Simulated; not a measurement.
# Rh2TbSi2, PBE: a self-consistent calculation at fixed positions

Program: an electronic-structure code (development build), plane waves with its own PAW datasets. The cell is a known structure type with other elements put in, then strained and with its atoms displaced. It was generated, and needn't be a real material.

## Input

Lengths are in Å, energies in eV and positions fractional. Keys for the starting density, mixing and convergence are left out.

```yaml
crystal:
  lattice:
    - [0.003156, 4.030051, -0.031455]
    - [4.101743, 0.003156, -0.004304]
    - [2.057637, 2.054512, -4.908615]
  atoms:
    - { symbol: Rh, position: [0.722005, 0.21512, 0.492701] }
    - { symbol: Rh, position: [0.251327, 0.733093, 0.505254] }
    - { symbol: Tb, position: [0.002641, 0.02399, 0.962608] }
    - { symbol: Si, position: [0.385444, 0.362452, 0.271206] }
    - { symbol: Si, position: [0.611858, 0.624154, 0.782501] }
kpoints:
  mp_grid: { grid: [5, 5, 4], shift: [0.0, 0.5, 0.0] }
magnetization:
  spin_polarized: false
scf:
  occupations: { method: fermi_dirac }
  lower_state_search: "off"
hamiltonian:
  pseudopotentials: { kind: paw }
  xc: pbe
basis:
  ecutwfc: 420
```

## Result

- Free energy: -24020.5867 eV per cell, -4804.1173 eV per atom (its zero depends on the PAW datasets)
- Energy extrapolated to zero smearing: -24020.1618 eV per cell
- Valence electrons: 61
- k-points at the start of the run: 51
- Spin: not polarised

Electrons near each atom are the smooth valence density's integral over a sphere (radii in Å: Rh 1.40, Tb 1.40, Si 1.40). The spheres may overlap, only waves up to 11 Å⁻¹ are summed, and the values aren't ionic charges.

| Atom | Electrons |
|---|---|
| Rh 1 | 16.69 |
| Rh 2 | 16.61 |
| Tb 3 | 16.92 |
| Si 4 | 4.26 |
| Si 5 | 3.84 |

Long-wave Fourier components of the smooth valence density, as its integral over the cell times exp(-iG·r), in electrons:

| h k l | d, Å | Re | Im |
|---|---|---|---|
| 0 0 1 | 4.890 | -13.2 | 3.36 |
| 0 1 1 | 3.785 | 8.43 | 1.08 |
| 0 1 0 | 3.780 | 12.4 | -1.92 |
| 1 0 1 | 3.746 | 14.1 | 3.63 |
| 1 0 0 | 3.706 | 8.46 | -0.42 |
| 1 1 1 | 2.877 | -6.54 | -4.63 |
| 1 -1 0 | 2.872 | -7.57 | 3.05 |
| 0 1 2 | 2.555 | 12.8 | 3.39 |
| 1 0 2 | 2.554 | 6.78 | 3.86 |
| 0 1 -1 | 2.550 | 9.92 | -3.68 |
| 1 0 -1 | 2.515 | 11.3 | -2.30 |
| 1 1 2 | 2.493 | 26.2 | 7.43 |
| 1 -1 1 | 2.487 | 26.8 | 2.30 |
| 1 -1 -1 | 2.466 | 27.4 | -2.44 |

This state isn't known to be the ground state.
